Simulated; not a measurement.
# Ir4Ge4Lu4, r2SCAN: a self-consistent calculation at fixed positions

Program: an electronic-structure code (development build), plane waves with its own PAW datasets. The cell is a known structure type with other elements put in, at an estimated volume. It was generated, and needn't be a real material.

## Input

Lengths are in Å, energies in eV and positions fractional. Keys for the starting density, mixing and convergence are left out.

```yaml
crystal:
  lattice:
    - [6.960008, 0.0, 0.0]
    - [0.0, 4.314171, 0.0]
    - [0.0, 0.0, 7.39963]
  atoms:
    - { symbol: Ir, position: [0.158, 0.25, 0.562] }
    - { symbol: Ir, position: [0.342, 0.75, 0.062] }
    - { symbol: Ir, position: [0.658, 0.25, 0.938] }
    - { symbol: Ir, position: [0.842, 0.75, 0.438] }
    - { symbol: Ge, position: [0.794, 0.25, 0.612] }
    - { symbol: Ge, position: [0.706, 0.75, 0.112] }
    - { symbol: Ge, position: [0.294, 0.25, 0.888] }
    - { symbol: Ge, position: [0.206, 0.75, 0.388] }
    - { symbol: Lu, position: [0.495, 0.25, 0.309] }
    - { symbol: Lu, position: [0.005, 0.75, 0.809] }
    - { symbol: Lu, position: [0.995, 0.25, 0.191] }
    - { symbol: Lu, position: [0.505, 0.75, 0.691] }
kpoints:
  mp_grid: { grid: [3, 4, 3], shift: [0.5, 0.0, 0.5] }
magnetization:
  spin_polarized: false
scf:
  occupations: { method: fermi_dirac }
  lower_state_search: "off"
hamiltonian:
  pseudopotentials: { kind: paw }
  xc: r2scan
basis:
  ecutwfc: 500
```

## Result

- Free energy: -123993.3244 eV per cell, -10332.7770 eV per atom (its zero depends on the PAW datasets)
- Energy extrapolated to zero smearing: -123993.2537 eV per cell
- Valence electrons: 224
- k-points at the start of the run: 12
- Spin: not polarised

Electrons near each atom are the smooth valence density's integral over a sphere (radii in Å: Ir 1.40, Ge 1.40, Lu 1.40). The spheres may overlap, only waves up to 11 Å⁻¹ are summed, and the values aren't ionic charges.

| Atom | Electrons |
|---|---|
| Ir 1 | 16.14 |
| Ir 2 | 16.14 |
| Ir 3 | 16.14 |
| Ir 4 | 16.14 |
| Ge 5 | 13.33 |
| Ge 6 | 13.33 |
| Ge 7 | 13.33 |
| Ge 8 | 13.33 |
| Lu 9 | 22.90 |
| Lu 10 | 22.90 |
| Lu 11 | 22.90 |
| Lu 12 | 22.90 |

Long-wave Fourier components of the smooth valence density, as its integral over the cell times exp(-iG·r), in electrons:

| h k l | d, Å | Re | Im |
|---|---|---|---|
| 1 0 1 | 5.070 | -7.34 | 0.00 |
| 1 0 -1 | 5.070 | -7.34 | 0.00 |
| 0 1 1 | 3.727 | -25.3 | 0.00 |
| 0 1 -1 | 3.727 | 25.3 | 0.00 |
| 0 0 2 | 3.700 | -15.7 | 0.00 |
| 2 0 0 | 3.480 | 20.0 | 0.00 |
| 1 1 1 | 3.286 | 4.81 | 0.00 |
| 1 1 -1 | 3.286 | 4.81 | 0.00 |
| 1 -1 1 | 3.286 | -4.81 | 0.00 |
| 1 -1 -1 | 3.286 | -4.81 | 0.00 |
| 1 0 2 | 3.267 | 14.6 | 0.00 |
| 1 0 -2 | 3.267 | -14.6 | 0.00 |
| 2 0 1 | 3.149 | 5.18 | 0.00 |
| 2 0 -1 | 3.149 | -5.18 | 0.00 |

This state isn't known to be the ground state.
